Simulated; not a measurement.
# Ru4Te8, a composed functional: a self-consistent calculation at fixed positions

Program: an electronic-structure code (development build), plane waves with its own PAW datasets. The cell is a slab in vacuum. It was generated, and needn't be a real material.

## Input

Lengths are in Å, energies in eV and positions fractional. Keys for the starting density, mixing and convergence are left out.

```yaml
crystal:
  lattice:
    - [6.442491, 0.0, 0.0]
    - [-0.223855, 6.396751, 0.0]
    - [0.0, 0.0, 16.011274]
  atoms:
    - { symbol: Ru, position: [0.987514, 0.040461, 0.322446] }
    - { symbol: Ru, position: [0.971755, 0.494321, 0.098956] }
    - { symbol: Ru, position: [0.493891, 0.972099, 0.112226] }
    - { symbol: Ru, position: [0.496857, 0.479454, 0.302234] }
    - { symbol: Te, position: [0.391466, 0.341654, 0.052338] }
    - { symbol: Te, position: [0.67655, 0.881601, 0.36829] }
    - { symbol: Te, position: [0.126811, 0.627332, 0.255228] }
    - { symbol: Te, position: [0.882896, 0.124463, 0.151015] }
    - { symbol: Te, position: [0.584064, 0.575564, 0.148386] }
    - { symbol: Te, position: [0.393249, 0.106425, 0.264798] }
    - { symbol: Te, position: [0.895922, 0.410539, 0.365721] }
    - { symbol: Te, position: [0.135332, 0.853587, 0.057117] }
kpoints:
  mp_grid: { grid: [3, 3, 1], shift: [0.0, 0.5, 0.0] }
magnetization:
  spin_polarized: false
scf:
  occupations: { method: fermi_dirac }
  lower_state_search: "off"
hamiltonian:
  pseudopotentials: { kind: paw }
  xc:
    exchange: { pbe: { weight: 1.0, kappa: 0.851, mu: 0.1173 } }
    correlation: lda
basis:
  ecutwfc: 420
```

## Result

- Free energy: -78969.4085 eV per cell, -6580.7840 eV per atom (its zero depends on the PAW datasets)
- Energy extrapolated to zero smearing: -78969.2931 eV per cell
- Valence electrons: 192
- k-points at the start of the run: 5
- Spin: not polarised

Electrons near each atom are the smooth valence density's integral over a sphere (radii in Å: Ru 1.40, Te 1.40). The spheres may overlap, only waves up to 11 Å⁻¹ are summed, and the values aren't ionic charges.

| Atom | Electrons |
|---|---|
| Ru 1 | 15.25 |
| Ru 2 | 15.11 |
| Ru 3 | 15.19 |
| Ru 4 | 15.13 |
| Te 5 | 14.27 |
| Te 6 | 14.26 |
| Te 7 | 14.14 |
| Te 8 | 14.16 |
| Te 9 | 14.36 |
| Te 10 | 14.20 |
| Te 11 | 14.20 |
| Te 12 | 14.21 |

Long-wave Fourier components of the smooth valence density, as its integral over the cell times exp(-iG·r), in electrons:

| h k l | d, Å | Re | Im |
|---|---|---|---|
| 0 0 1 | 16.011 | 37.7 | -138 |
| 0 0 2 | 8.006 | -32.0 | -21.6 |
| 1 0 0 | 6.439 | 0.13 | 2.28 |
| 0 1 0 | 6.397 | -2.45 | -4.11 |
| 1 0 1 | 5.974 | -0.75 | -19.1 |
| 1 0 -1 | 5.974 | -11.7 | -20.6 |
| 0 1 1 | 5.940 | -6.58 | 1.63 |
| 0 1 -1 | 5.940 | 0.51 | -1.56 |
| 0 0 3 | 5.337 | 28.1 | -34.8 |
| 1 0 2 | 5.017 | -9.76 | 5.28 |
| 1 0 -2 | 5.017 | 16.5 | -11.4 |
| 0 1 2 | 4.997 | 2.25 | 5.85 |
| 0 1 -2 | 4.997 | -1.08 | -0.41 |
| 1 -1 0 | 4.619 | -2.31 | -2.86 |

This state isn't known to be the ground state.
